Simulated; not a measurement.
# AuBa2H, r2SCAN: a self-consistent calculation at fixed positions

Program: an electronic-structure code (development build), plane waves with its own PAW datasets. The cell is a crystal's, with a point defect. It was generated, and needn't be a real material.

## Input

Lengths are in Å, energies in eV and positions fractional. Keys for the starting density, mixing and convergence are left out.

```yaml
crystal:
  lattice:
    - [4.198797, 0.047895, 0.04983]
    - [-2.05792, 3.634059, 0.024054]
    - [0.056896, -2.342727, 7.37836]
  atoms:
    - { symbol: Au, position: [0.489309, 0.994668, 0.507175] }
    - { symbol: Ba, position: [0.252224, 0.465219, 0.726911] }
    - { symbol: Ba, position: [0.758327, 0.571026, 0.289974] }
    - { symbol: H, position: [0.005983, 0.994046, 0.007848] }
kpoints:
  mp_grid: { grid: [5, 5, 3], shift: [0.0, 0.0, 0.0] }
magnetization:
  spin_polarized: false
scf:
  occupations: { method: gaussian, width: 0.012 }
hamiltonian:
  pseudopotentials: { kind: paw }
  xc: r2scan
basis:
  ecutwfc: 500
```

## Result

- Free energy: -25109.1535 eV per cell, -6277.2884 eV per atom (its zero depends on the PAW datasets)
- Energy extrapolated to zero smearing: -25109.1535 eV per cell
- Valence electrons: 40
- k-points at the start of the run: 38
- Spin: not polarised

Electrons near each atom are the smooth valence density's integral over a sphere (radii in Å: Au 1.40, Ba 1.40, H 0.66). The spheres may overlap, only waves up to 11 Å⁻¹ are summed, and the values aren't ionic charges.

| Atom | Electrons |
|---|---|
| Au 1 | 18.16 |
| Ba 2 | 7.48 |
| Ba 3 | 7.49 |
| H 4 | 0.58 |

Long-wave Fourier components of the smooth valence density, as the integral over the cell of the density times exp(-iG·r), in electrons:

| h k l | d, Å | Re | Im |
|---|---|---|---|
| 0 0 1 | 7.408 | -19.7 | 0.91 |
| 0 0 2 | 3.704 | 5.97 | -0.41 |
| 1 0 0 | 3.646 | -12.5 | -0.96 |
| 0 1 -1 | 3.593 | -13.7 | -0.91 |
| 1 -1 0 | 3.555 | -9.73 | -0.30 |
| 0 1 0 | 3.500 | 5.96 | 1.42 |
| 1 0 -1 | 3.456 | 5.52 | 1.31 |
| 1 -1 1 | 3.437 | 5.48 | -0.50 |
| 1 0 1 | 3.113 | 20.0 | -0.41 |
| 0 1 -2 | 3.018 | 19.4 | 1.52 |
| 1 -1 -1 | 3.015 | 18.6 | 1.71 |
| 0 1 1 | 2.860 | -7.38 | -0.39 |
| 1 -1 2 | 2.809 | -9.81 | 0.48 |
| 1 0 -2 | 2.788 | -7.95 | -1.51 |

This state isn't known to be the ground state.
